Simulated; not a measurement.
# Cu2F4, r2SCAN: a self-consistent calculation at fixed positions

Program: an electronic-structure code (development build), plane waves with its own PAW datasets. The cell matches entry 1533167 of the Crystallography Open Database, at 1.032 times its volume per atom.

## Input

Lengths are in Å, energies in eV and positions fractional. Keys for the starting density, mixing and convergence are left out.

```yaml
crystal:
  lattice:
    - [3.34361744, 0.0, 0.0]
    - [0.0, 4.61679906, 0.0]
    - [-2.79943334, 0.0, 4.63884733]
  atoms:
    - { symbol: Cu, position: [0.0, 0.0, 0.0] }
    - { symbol: Cu, position: [0.0, 0.5, 0.5] }
    - { symbol: F, position: [0.2558, 0.2968, 0.2951] }
    - { symbol: F, position: [0.7442, 0.7968, 0.2049] }
    - { symbol: F, position: [0.7442, 0.7032, 0.7049] }
    - { symbol: F, position: [0.2558, 0.2032, 0.7951] }
kpoints:
  mp_grid: { grid: [6, 4, 4], shift: [0.0, 0.0, 0.5] }
magnetization:
  spin_polarized: false
scf:
  occupations: { method: fermi_dirac }
  lower_state_search: "off"
hamiltonian:
  pseudopotentials: { kind: paw }
  xc: r2scan
basis:
  ecutwfc: 500
```

## Result

- Free energy: -16500.0863 eV per cell, -2750.0144 eV per atom (its zero depends on the PAW datasets)
- Energy extrapolated to zero smearing: -16500.0166 eV per cell
- Valence electrons: 66
- k-points at the start of the run: 36
- Spin: not polarised

Electrons near each atom are the smooth valence density's integral over a sphere (radii in Å: Cu 1.40, F 0.96). The spheres may overlap, only waves up to 11 Å⁻¹ are summed, and the values aren't ionic charges.

| Atom | Electrons |
|---|---|
| Cu 1 | 18.69 |
| Cu 2 | 18.69 |
| F 3 | 6.71 |
| F 4 | 6.71 |
| F 5 | 6.71 |
| F 6 | 6.71 |

Long-wave Fourier components of the smooth valence density, as its integral over the cell times exp(-iG·r), in electrons:

| h k l | d, Å | Re | Im |
|---|---|---|---|
| 0 1 1 | 3.272 | 31.6 | 0.00 |
| 0 1 -1 | 3.272 | 31.6 | 0.00 |
| 1 0 0 | 2.863 | 27.4 | 0.00 |
| 1 1 -1 | 2.696 | 21.7 | 0.00 |
| 1 -1 -1 | 2.696 | 21.7 | 0.00 |
| 1 0 -2 | 2.563 | 16.7 | 0.00 |
| 1 1 0 | 2.433 | -18.2 | 0.00 |
| 1 -1 0 | 2.433 | 18.2 | 0.00 |
| 0 0 2 | 2.319 | 9.84 | 0.00 |
| 0 2 0 | 2.308 | 10.0 | 0.00 |
| 1 1 -2 | 2.241 | 14.8 | 0.00 |
| 1 -1 -2 | 2.241 | -14.8 | 0.00 |
| 0 1 2 | 2.073 | 8.58 | 0.00 |
| 0 1 -2 | 2.073 | -8.58 | 0.00 |

This state isn't known to be the ground state.
